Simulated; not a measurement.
# Os3Tb3Ga8, r2SCAN: a self-consistent calculation at fixed positions

Program: an electronic-structure code (development build), plane waves with its own PAW datasets. The cell is a crystal's, with a point defect. It was generated, and needn't be a real material.

## Input

Lengths are in Å, energies in eV and positions fractional. Keys for the starting density, mixing and convergence are left out.

```yaml
crystal:
  lattice:
    - [6.504581, 0.052534, -0.081998]
    - [0.052534, 6.374444, 0.058185]
    - [-0.081998, 0.058185, 6.649395]
  atoms:
    - { symbol: Os, position: [0.996763, 0.501132, 0.4915] }
    - { symbol: Os, position: [0.497105, 0.977934, 0.506655] }
    - { symbol: Os, position: [0.498773, 0.503147, 0.009766] }
    - { symbol: Tb, position: [0.492601, 0.969432, 0.009762] }
    - { symbol: Tb, position: [0.976418, 0.51447, 0.987781] }
    - { symbol: Tb, position: [0.011865, 0.006188, 0.514926] }
    - { symbol: Ga, position: [0.977765, 0.005488, 0.977397] }
    - { symbol: Ga, position: [0.317926, 0.280879, 0.296278] }
    - { symbol: Ga, position: [0.719695, 0.294023, 0.284675] }
    - { symbol: Ga, position: [0.699614, 0.695306, 0.27238] }
    - { symbol: Ga, position: [0.315084, 0.701206, 0.704345] }
    - { symbol: Ga, position: [0.693989, 0.738813, 0.704485] }
    - { symbol: Ga, position: [0.729926, 0.273806, 0.702992] }
    - { symbol: Ga, position: [0.304386, 0.278161, 0.738141] }
kpoints:
  mp_grid: { grid: [3, 3, 3], shift: [0.0, 0.5, 0.5] }
magnetization:
  spin_polarized: false
scf:
  occupations: { method: gaussian, width: 0.0114 }
  lower_state_search: standard
hamiltonian:
  pseudopotentials: { kind: paw }
  xc: r2scan
basis:
  ecutwfc: 500
```

## Result

- Free energy: -94372.4026 eV per cell, -6740.8859 eV per atom (its zero depends on the PAW datasets)
- Energy extrapolated to zero smearing: -94372.4022 eV per cell
- Valence electrons: 209
- k-points at the start of the run: 14
- Spin: not polarised

Electrons near each atom are the smooth valence density's integral over a sphere (radii in Å: Os 1.40, Tb 1.40, Ga 1.40). The spheres may overlap, only waves up to 11 Å⁻¹ are summed, and the values aren't ionic charges.

| Atom | Electrons |
|---|---|
| Os 1 | 14.65 |
| Os 2 | 14.89 |
| Os 3 | 14.87 |
| Tb 4 | 16.86 |
| Tb 5 | 16.81 |
| Tb 6 | 16.80 |
| Ga 7 | 11.85 |
| Ga 8 | 12.11 |
| Ga 9 | 12.26 |
| Ga 10 | 12.30 |
| Ga 11 | 12.30 |
| Ga 12 | 12.39 |
| Ga 13 | 12.07 |
| Ga 14 | 12.13 |

Long-wave Fourier components of the smooth valence density, as its integral over the cell times exp(-iG·r), in electrons:

| h k l | d, Å | Re | Im |
|---|---|---|---|
| 0 0 1 | 6.647 | -4.35 | 13.7 |
| 1 0 0 | 6.502 | -11.0 | 14.9 |
| 0 1 0 | 6.373 | -3.73 | -6.06 |
| 1 0 -1 | 4.708 | -22.4 | -0.92 |
| 0 1 1 | 4.643 | -22.8 | 8.77 |
| 1 0 1 | 4.591 | -1.04 | 2.24 |
| 1 1 0 | 4.590 | -20.4 | -8.99 |
| 0 1 -1 | 4.559 | -3.50 | 0.53 |
| 1 -1 0 | 4.514 | -1.69 | -0.72 |
| 1 -1 -1 | 3.788 | 14.4 | 6.25 |
| 1 1 -1 | 3.785 | 3.49 | -8.65 |
| 1 1 1 | 3.769 | 0.98 | 10.5 |
| 1 -1 1 | 3.683 | -8.92 | -5.87 |
| 0 0 2 | 3.324 | 16.5 | -5.41 |

This state isn't known to be the ground state.
